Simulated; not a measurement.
# Ta2H2O8, PBE: a self-consistent calculation at fixed positions

Program: an electronic-structure code (development build), plane waves with its own PAW datasets. The cell is a known structure type with other elements put in, then strained and with its atoms displaced. It was generated, and needn't be a real material.

## Input

Lengths are in Å, energies in eV and positions fractional. Keys for the starting density, mixing and convergence are left out.

```yaml
crystal:
  lattice:
    - [0.020516, 3.636023, -0.008797]
    - [5.795139, -1.785045, -0.052093]
    - [1.937305, 0.024986, -5.871914]
  atoms:
    - { symbol: Ta, position: [0.116038, 0.20271, 0.762754] }
    - { symbol: Ta, position: [0.893819, 0.791721, 0.229601] }
    - { symbol: H, position: [0.196776, 0.38929, 0.190913] }
    - { symbol: H, position: [0.79227, 0.597378, 0.82991] }
    - { symbol: O, position: [0.140749, 0.277505, 0.482279] }
    - { symbol: O, position: [0.859861, 0.714924, 0.519176] }
    - { symbol: O, position: [0.256166, 0.530717, 0.855665] }
    - { symbol: O, position: [0.760872, 0.484704, 0.144981] }
    - { symbol: O, position: [0.059998, 0.123793, 0.128483] }
    - { symbol: O, position: [0.932966, 0.87417, 0.867479] }
    - { symbol: O, position: [0.63541, 0.285214, 0.809458] }
    - { symbol: O, position: [0.344178, 0.723873, 0.204506] }
kpoints:
  mp_grid: { grid: [5, 4, 3], shift: [0.5, 0.0, 0.0] }
magnetization:
  spin_polarized: false
scf:
  occupations: { method: fermi_dirac, width: 0.0728 }
  lower_state_search: "off"
hamiltonian:
  pseudopotentials: { kind: paw }
  xc: pbe
basis:
  ecutwfc: 420
```

## Result

- Free energy: -24424.4500 eV per cell, -2035.3708 eV per atom (its zero depends on the PAW datasets)
- Energy extrapolated to zero smearing: -24424.3264 eV per cell
- Valence electrons: 76
- k-points at the start of the run: 31
- Spin: not polarised

Electrons near each atom are the smooth valence density's integral over a sphere (radii in Å: Ta 1.40, H 0.66, O 0.95). The spheres may overlap, only waves up to 11 Å⁻¹ are summed, and the values aren't ionic charges.

| Atom | Electrons |
|---|---|
| Ta 1 | 13.11 |
| Ta 2 | 13.15 |
| H 3 | 0.34 |
| H 4 | 0.34 |
| O 5 | 5.86 |
| O 6 | 5.75 |
| O 7 | 5.33 |
| O 8 | 5.41 |
| O 9 | 5.73 |
| O 10 | 5.77 |
| O 11 | 5.77 |
| O 12 | 5.84 |

Long-wave Fourier components of the smooth valence density, as its integral over the cell times exp(-iG·r), in electrons:

| h k l | d, Å | Re | Im |
|---|---|---|---|
| 0 0 1 | 5.853 | 9.71 | -0.03 |
| 0 1 0 | 5.495 | -2.83 | 0.62 |
| 0 1 1 | 4.865 | 19.6 | 0.53 |
| 0 1 -1 | 3.484 | -15.2 | 0.20 |
| 1 0 0 | 3.461 | 21.0 | -0.54 |
| 1 -1 0 | 3.442 | 19.9 | -1.22 |
| 1 0 1 | 3.128 | 4.10 | -0.44 |
| 1 -1 -1 | 3.101 | 2.46 | -1.76 |
| 0 1 2 | 3.018 | 0.24 | -1.10 |
| 0 0 2 | 2.926 | -13.8 | -0.01 |
| 0 2 1 | 2.868 | 9.35 | 0.40 |
| 1 0 -1 | 2.850 | -4.74 | 1.39 |
| 1 -1 1 | 2.849 | -4.93 | 0.71 |
| 0 2 0 | 2.748 | -17.6 | -0.99 |

This state isn't known to be the ground state.
